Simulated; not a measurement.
# Ba2F2Zn2Sb2, r2SCAN with spin-orbit coupling: a self-consistent calculation at fixed positions

Program: an electronic-structure code (development build), plane waves with its own PAW datasets. The cell is strained, with displaced atoms. It was generated, and needn't be a real material.

## Input

Lengths are in Å, energies in eV and positions fractional. Keys for the starting density, mixing and convergence are left out.

```yaml
crystal:
  lattice:
    - [4.443491, 0.115193, -0.054473]
    - [0.115193, 4.453475, -0.086523]
    - [-0.120019, -0.190634, 9.927661]
  atoms:
    - { symbol: Ba, position: [0.739717, 0.798521, 0.35677] }
    - { symbol: Ba, position: [0.282539, 0.228352, 0.638272] }
    - { symbol: F, position: [0.268049, 0.690789, 0.505461] }
    - { symbol: F, position: [0.776699, 0.226911, 0.48031] }
    - { symbol: Zn, position: [0.274318, 0.78956, 0.991985] }
    - { symbol: Zn, position: [0.758404, 0.298503, 0.991615] }
    - { symbol: Sb, position: [0.304075, 0.252933, 0.178275] }
    - { symbol: Sb, position: [0.697823, 0.757456, 0.81835] }
kpoints:
  mp_grid: { grid: [4, 4, 2], shift: [0.0, 0.0, 0.0] }
magnetization:
  noncollinear: true
  spin_orbit: true
scf:
  occupations: { method: fermi_dirac, width: 0.0139 }
hamiltonian:
  pseudopotentials: { kind: paw_fr }
  xc: r2scan
basis:
  ecutwfc: 500
```

## Result

- Free energy: -33154.0507 eV per cell, -4144.2563 eV per atom (its zero depends on the PAW datasets)
- Energy extrapolated to zero smearing: -33154.0507 eV per cell
- Valence electrons: 88
- k-points at the start of the run: 20
- Spin: spinor wavefunctions, with every site's spin moment under 0.01 μB

Electrons near each atom are the smooth valence density's integral over a sphere (radii in Å: Ba 1.40, F 0.96, Zn 1.40, Sb 1.40). The spheres may overlap, only waves up to 11 Å⁻¹ are summed, and the values aren't ionic charges.

| Atom | Electrons |
|---|---|
| Ba 1 | 7.43 |
| Ba 2 | 7.37 |
| F 3 | 6.74 |
| F 4 | 6.77 |
| Zn 5 | 11.11 |
| Zn 6 | 11.05 |
| Sb 7 | 13.21 |
| Sb 8 | 13.26 |

Long-wave Fourier components of the smooth valence density, as its integral over the cell times exp(-iG·r), in electrons:

| h k l | d, Å | Re | Im |
|---|---|---|---|
| 0 0 1 | 9.920 | 10.2 | 0.50 |
| 0 0 2 | 4.960 | 15.2 | 2.85 |
| 0 1 0 | 4.447 | 0.88 | -0.40 |
| 1 0 0 | 4.438 | -9.81 | 0.21 |
| 0 1 -1 | 4.116 | 12.6 | 0.72 |
| 1 0 -1 | 4.086 | 6.43 | 0.76 |
| 1 0 1 | 4.017 | -13.4 | -0.61 |
| 0 1 1 | 4.002 | -13.4 | 0.20 |
| 0 1 -2 | 3.375 | 18.8 | -2.00 |
| 1 0 -2 | 3.346 | 27.7 | -1.67 |
| 0 0 3 | 3.307 | -5.24 | 0.94 |
| 1 0 2 | 3.271 | -19.8 | 0.20 |
| 0 1 2 | 3.251 | -22.6 | 0.82 |
| 1 1 0 | 3.225 | 1.96 | -3.30 |

This state isn't known to be the ground state.
